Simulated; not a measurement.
# Bi4As4O16, a composed functional: a self-consistent calculation at fixed positions

Program: an electronic-structure code (development build), plane waves with its own PAW datasets. The cell is strained, with displaced atoms. It was generated, and needn't be a real material.

## Input

Lengths are in Å, energies in eV and positions fractional. Keys for the starting density, mixing and convergence are left out.

```yaml
crystal:
  lattice:
    - [-2.523504, 2.647115, 5.827233]
    - [5.089243, 0.022736, 0.008466]
    - [2.568975, 7.582127, -5.651522]
  atoms:
    - { symbol: Bi, position: [0.252099, 0.506196, 0.247182] }
    - { symbol: Bi, position: [0.752719, 0.501743, 0.746777] }
    - { symbol: Bi, position: [0.372077, 0.747566, 0.87592] }
    - { symbol: Bi, position: [0.873075, 0.747384, 0.372517] }
    - { symbol: As, position: [0.004043, 0.997666, 0.000887] }
    - { symbol: As, position: [0.508437, 0.007662, 0.502235] }
    - { symbol: As, position: [0.123213, 0.241281, 0.624721] }
    - { symbol: As, position: [0.618551, 0.252114, 0.123924] }
    - { symbol: O, position: [0.194243, 0.293063, 0.038227] }
    - { symbol: O, position: [0.688627, 0.291038, 0.529661] }
    - { symbol: O, position: [0.355299, 0.183031, 0.690926] }
    - { symbol: O, position: [0.85311, 0.184414, 0.190258] }
    - { symbol: O, position: [0.04873, 0.861943, 0.885445] }
    - { symbol: O, position: [0.537601, 0.862984, 0.386955] }
    - { symbol: O, position: [0.130422, 0.459662, 0.480773] }
    - { symbol: O, position: [0.65205, 0.483018, 0.981677] }
    - { symbol: O, position: [0.428899, 0.956887, 0.091652] }
    - { symbol: O, position: [0.929491, 0.960413, 0.593673] }
    - { symbol: O, position: [0.270587, 0.072282, 0.435076] }
    - { symbol: O, position: [0.770843, 0.067841, 0.938555] }
    - { symbol: O, position: [0.079781, 0.387702, 0.741601] }
    - { symbol: O, position: [0.575877, 0.378616, 0.238232] }
    - { symbol: O, position: [0.490197, 0.766926, 0.64927] }
    - { symbol: O, position: [0.980669, 0.761519, 0.145114] }
kpoints:
  mp_grid: { grid: [3, 4, 2], shift: [0.5, 0.0, 0.5] }
magnetization:
  spin_polarized: false
scf:
  occupations: { method: cold, width: 0.1829 }
  lower_state_search: "off"
hamiltonian:
  pseudopotentials: { kind: paw }
  xc: { exchange: b88, correlation: pbe }
basis:
  ecutwfc: 420
```

## Result

- Free energy: -78314.6423 eV per cell, -3263.1101 eV per atom (its zero depends on the PAW datasets)
- Energy extrapolated to zero smearing: -78314.6423 eV per cell
- Valence electrons: 216
- k-points at the start of the run: 12
- Spin: not polarised

Electrons near each atom are the smooth valence density's integral over a sphere (radii in Å: Bi 1.40, As 1.40, O 0.95). The spheres may overlap, only waves up to 11 Å⁻¹ are summed, and the values aren't ionic charges.

| Atom | Electrons |
|---|---|
| Bi 1 | 12.43 |
| Bi 2 | 12.42 |
| Bi 3 | 12.42 |
| Bi 4 | 12.39 |
| As 5 | 17.68 |
| As 6 | 18.04 |
| As 7 | 18.11 |
| As 8 | 18.05 |
| O 9 | 5.84 |
| O 10 | 5.97 |
| O 11 | 5.83 |
| O 12 | 5.79 |
| O 13 | 5.87 |
| O 14 | 5.90 |
| O 15 | 5.97 |
| O 16 | 5.91 |
| O 17 | 5.86 |
| O 18 | 5.91 |
| O 19 | 5.78 |
| O 20 | 5.79 |
| O 21 | 5.82 |
| O 22 | 5.94 |
| O 23 | 5.86 |
| O 24 | 5.89 |

Long-wave Fourier components of the smooth valence density, as its integral over the cell times exp(-iG·r), in electrons:

| h k l | d, Å | Re | Im |
|---|---|---|---|
| 0 0 1 | 9.235 | 0.48 | -0.28 |
| 1 0 0 | 6.263 | 0.02 | 0.30 |
| 1 0 -1 | 5.785 | 0.40 | -1.88 |
| 1 0 1 | 4.737 | 14.4 | 13.5 |
| 0 1 0 | 4.664 | 13.8 | -14.7 |
| 1 -1 -1 | 4.653 | 13.3 | -14.8 |
| 0 0 2 | 4.617 | 14.6 | -16.3 |
| 0 1 1 | 4.501 | -1.12 | 2.65 |
| 1 -1 0 | 4.466 | 0.13 | -1.41 |
| 1 0 -2 | 4.162 | -0.23 | 0.31 |
| 1 -1 -2 | 3.902 | 0.41 | 1.14 |
| 0 1 -1 | 3.891 | -0.49 | 1.10 |
| 0 1 2 | 3.623 | 0.09 | -2.30 |
| 1 -1 1 | 3.591 | -1.14 | -0.82 |

This state isn't known to be the ground state.
